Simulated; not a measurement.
# NbSe6AgSb2, r2SCAN: a self-consistent calculation at fixed positions

Program: an electronic-structure code (development build), plane waves with its own PAW datasets. The cell is a known structure type with other elements put in, at an estimated volume. It was generated, and needn't be a real material.

## Input

Lengths are in Å, energies in eV and positions fractional. Keys for the starting density, mixing and convergence are left out.

```yaml
crystal:
  lattice:
    - [6.519143, 0.0, 0.0]
    - [3.259571, -5.66578, 0.0]
    - [2.077439, 0.0, -6.872149]
  atoms:
    - { symbol: Nb, position: [0.327, 0.346, 0.0] }
    - { symbol: Se, position: [0.3872, 0.6594, 0.7402] }
    - { symbol: Se, position: [0.9534, 0.6594, 0.2598] }
    - { symbol: Ag, position: [0.668, 0.664, 0.0] }
    - { symbol: Se, position: [0.7231, 0.0476, 0.7484] }
    - { symbol: Se, position: [0.2293, 0.0476, 0.2516] }
    - { symbol: Sb, position: [0.0511, 0.0, 0.8354] }
    - { symbol: Sb, position: [0.9489, 0.0, 0.1646] }
    - { symbol: Se, position: [0.5641, 0.3214, 0.2547] }
    - { symbol: Se, position: [0.1145, 0.3214, 0.7453] }
kpoints:
  mp_grid: { grid: [4, 3, 3], shift: [0.0, 0.0, 0.5] }
magnetization:
  spin_polarized: false
scf:
  occupations: { method: fermi_dirac, width: 0.031 }
  lower_state_search: "off"
hamiltonian:
  pseudopotentials: { kind: paw }
  xc: r2scan
basis:
  ecutwfc: 500
```

## Result

- Free energy: -58030.7786 eV per cell, -5803.0779 eV per atom (its zero depends on the PAW datasets)
- Energy extrapolated to zero smearing: -58030.7607 eV per cell
- Valence electrons: 158
- k-points at the start of the run: 19
- Spin: not polarised

Electrons near each atom are the smooth valence density's integral over a sphere (radii in Å: Nb 1.40, Se 1.40, Ag 1.40, Sb 1.40). The spheres may overlap, only waves up to 11 Å⁻¹ are summed, and the values aren't ionic charges.

| Atom | Electrons |
|---|---|
| Nb 1 | 11.23 |
| Se 2 | 15.31 |
| Se 3 | 15.31 |
| Ag 4 | 17.89 |
| Se 5 | 15.27 |
| Se 6 | 15.27 |
| Sb 7 | 14.04 |
| Sb 8 | 14.03 |
| Se 9 | 15.22 |
| Se 10 | 15.22 |

Long-wave Fourier components of the smooth valence density, as its integral over the cell times exp(-iG·r), in electrons:

| h k l | d, Å | Re | Im |
|---|---|---|---|
| 0 0 1 | 6.872 | 39.0 | 0.00 |
| 0 1 0 | 5.666 | 9.83 | -4.25 |
| 1 0 0 | 5.466 | 10.2 | -3.59 |
| 1 1 0 | 5.466 | 10.2 | 3.59 |
| 1 0 1 | 4.930 | 5.43 | 1.08 |
| 1 1 1 | 4.930 | 5.43 | -1.08 |
| 0 1 1 | 4.372 | -0.70 | 5.07 |
| 0 1 -1 | 4.372 | -0.70 | 5.07 |
| 1 0 -1 | 3.831 | -6.78 | 9.83 |
| 1 1 -1 | 3.831 | -6.78 | -9.83 |
| 0 0 2 | 3.436 | -58.1 | 0.00 |
| 1 0 2 | 3.312 | -14.9 | 13.8 |
| 1 1 2 | 3.312 | -14.9 | -13.8 |
| 1 2 0 | 3.231 | 36.7 | -0.26 |

This state isn't known to be the ground state.
